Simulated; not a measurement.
# LuFe2O4, a composed functional: a self-consistent calculation at fixed positions

Program: an electronic-structure code (development build), plane waves with its own PAW datasets. The cell matches entry 9007824 of the Crystallography Open Database, at 1.020 times its volume per atom.

## Input

Lengths are in Å, energies in eV and positions fractional. Keys for the starting density, mixing and convergence are left out.

```yaml
crystal:
  lattice:
    - [3.46328, 0.0, 0.0]
    - [-1.73164, 2.999292, 0.0]
    - [0.0, -1.999524, 8.482218]
  atoms:
    - { symbol: Lu, position: [0.0, 0.0, 0.0] }
    - { symbol: Fe, position: [0.21518, 0.43036, 0.64554] }
    - { symbol: Fe, position: [0.78482, 0.56964, 0.35446] }
    - { symbol: O, position: [0.1281, 0.2562, 0.3843] }
    - { symbol: O, position: [0.8719, 0.7438, 0.6157] }
    - { symbol: O, position: [0.2926, 0.5852, 0.8778] }
    - { symbol: O, position: [0.7074, 0.4148, 0.1222] }
kpoints:
  mp_grid: { grid: [6, 6, 2], shift: [0.0, 0.5, 0.5] }
magnetization:
  spin_polarized: false
scf:
  occupations: { method: fermi_dirac }
  lower_state_search: "off"
hamiltonian:
  pseudopotentials: { kind: paw }
  xc: { exchange: r2scan, correlation: pbe }
basis:
  ecutwfc: 500
```

## Result

- Free energy: -25988.4613 eV per cell, -3712.6373 eV per atom (its zero depends on the PAW datasets)
- Energy extrapolated to zero smearing: -25988.3813 eV per cell
- Valence electrons: 81
- k-points at the start of the run: 21
- Spin: not polarised

Electrons near each atom are the smooth valence density's integral over a sphere (radii in Å: Lu 1.40, Fe 1.40, O 0.95). The spheres may overlap, only waves up to 11 Å⁻¹ are summed, and the values aren't ionic charges.

| Atom | Electrons |
|---|---|
| Lu 1 | 23.02 |
| Fe 2 | 15.73 |
| Fe 3 | 15.73 |
| O 4 | 5.65 |
| O 5 | 5.65 |
| O 6 | 5.78 |
| O 7 | 5.78 |

Long-wave Fourier components of the smooth valence density, as its integral over the cell times exp(-iG·r), in electrons:

| h k l | d, Å | Re | Im |
|---|---|---|---|
| 0 0 1 | 8.482 | 4.72 | 0.00 |
| 0 0 2 | 4.241 | 15.1 | 0.00 |
| 1 0 0 | 2.979 | 25.8 | 0.00 |
| 1 -1 0 | 2.979 | 25.8 | 0.00 |
| 0 1 -1 | 2.979 | 25.8 | 0.00 |
| 1 0 -1 | 2.919 | -11.4 | 0.00 |
| 1 -1 1 | 2.919 | -11.4 | 0.00 |
| 0 1 0 | 2.919 | -11.4 | 0.00 |
| 0 0 3 | 2.827 | 35.8 | 0.00 |
| 1 0 1 | 2.713 | 25.7 | 0.00 |
| 1 -1 -1 | 2.713 | 25.7 | 0.00 |
| 0 1 -2 | 2.713 | 25.6 | 0.00 |
| 1 0 -2 | 2.584 | 21.0 | 0.00 |
| 1 -1 2 | 2.584 | 21.0 | 0.00 |

This state isn't known to be the ground state.
